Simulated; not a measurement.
# Y2Ge2Be2, r2SCAN: a self-consistent calculation at fixed positions

Program: an electronic-structure code (development build), plane waves with its own PAW datasets. The cell is a known structure type with other elements put in, at an estimated volume, with no exact symmetry. It was generated, and needn't be a real material.

## Input

Lengths are in Å, energies in eV and positions fractional. Keys for the starting density, mixing and convergence are left out.

```yaml
crystal:
  lattice:
    - [3.85584329, 0.0163283, 0.00361855]
    - [1.90687845, -4.85866041, -0.06415136]
    - [-0.00515021, -0.07284253, -5.44658912]
  atoms:
    - { symbol: "Y", position: [0.299888, 0.39982, 0.756915] }
    - { symbol: "Y", position: [0.705471, 0.592537, 0.263617] }
    - { symbol: Ge, position: [0.576106, 0.805709, 0.743738] }
    - { symbol: Ge, position: [0.382312, 0.216984, 0.260521] }
    - { symbol: Be, position: [0.992958, 0.992957, 0.015601] }
    - { symbol: Be, position: [0.006447, 0.002109, 0.482456] }
kpoints:
  mp_grid: { grid: [5, 4, 4], shift: [0.0, 0.5, 0.0] }
magnetization:
  spin_polarized: false
scf:
  occupations: { method: fermi_dirac, width: 0.1408 }
  lower_state_search: "off"
hamiltonian:
  pseudopotentials: { kind: paw }
  xc: r2scan
basis:
  ecutwfc: 500
```

## Result

- Free energy: -16513.8733 eV per cell, -2752.3122 eV per atom (its zero depends on the PAW datasets)
- Energy extrapolated to zero smearing: -16513.7861 eV per cell
- Valence electrons: 54
- k-points at the start of the run: 40
- Spin: not polarised

Electrons near each atom are the smooth valence density's integral over a sphere (radii in Å: Y 1.40, Ge 1.40, Be 1.31). The spheres may overlap, only waves up to 11 Å⁻¹ are summed, and the values aren't ionic charges.

| Atom | Electrons |
|---|---|
| Y 1 | 9.02 |
| Y 2 | 9.10 |
| Ge 3 | 13.23 |
| Ge 4 | 13.30 |
| Be 5 | 1.68 |
| Be 6 | 1.79 |

Long-wave Fourier components of the smooth valence density, as its integral over the cell times exp(-iG·r), in electrons:

| h k l | d, Å | Re | Im |
|---|---|---|---|
| 0 0 1 | 5.445 | -1.66 | -0.27 |
| 0 1 0 | 4.865 | -4.10 | -0.73 |
| 0 1 1 | 3.678 | -13.4 | 1.35 |
| 1 0 0 | 3.595 | -19.4 | -2.24 |
| 0 1 -1 | 3.580 | 13.2 | -1.58 |
| 1 1 0 | 3.574 | -18.6 | -0.99 |
| 1 0 -1 | 3.016 | 1.87 | 1.45 |
| 1 1 1 | 2.999 | 3.17 | 1.13 |
| 1 0 1 | 2.984 | -0.23 | -2.12 |
| 1 1 -1 | 2.977 | -1.51 | 0.11 |
| 0 0 2 | 2.723 | -26.6 | 1.70 |
| 1 -1 0 | 2.493 | 12.5 | 0.87 |
| 1 2 0 | 2.472 | 13.7 | 0.18 |
| 0 2 0 | 2.433 | -11.1 | 2.19 |

This state isn't known to be the ground state.
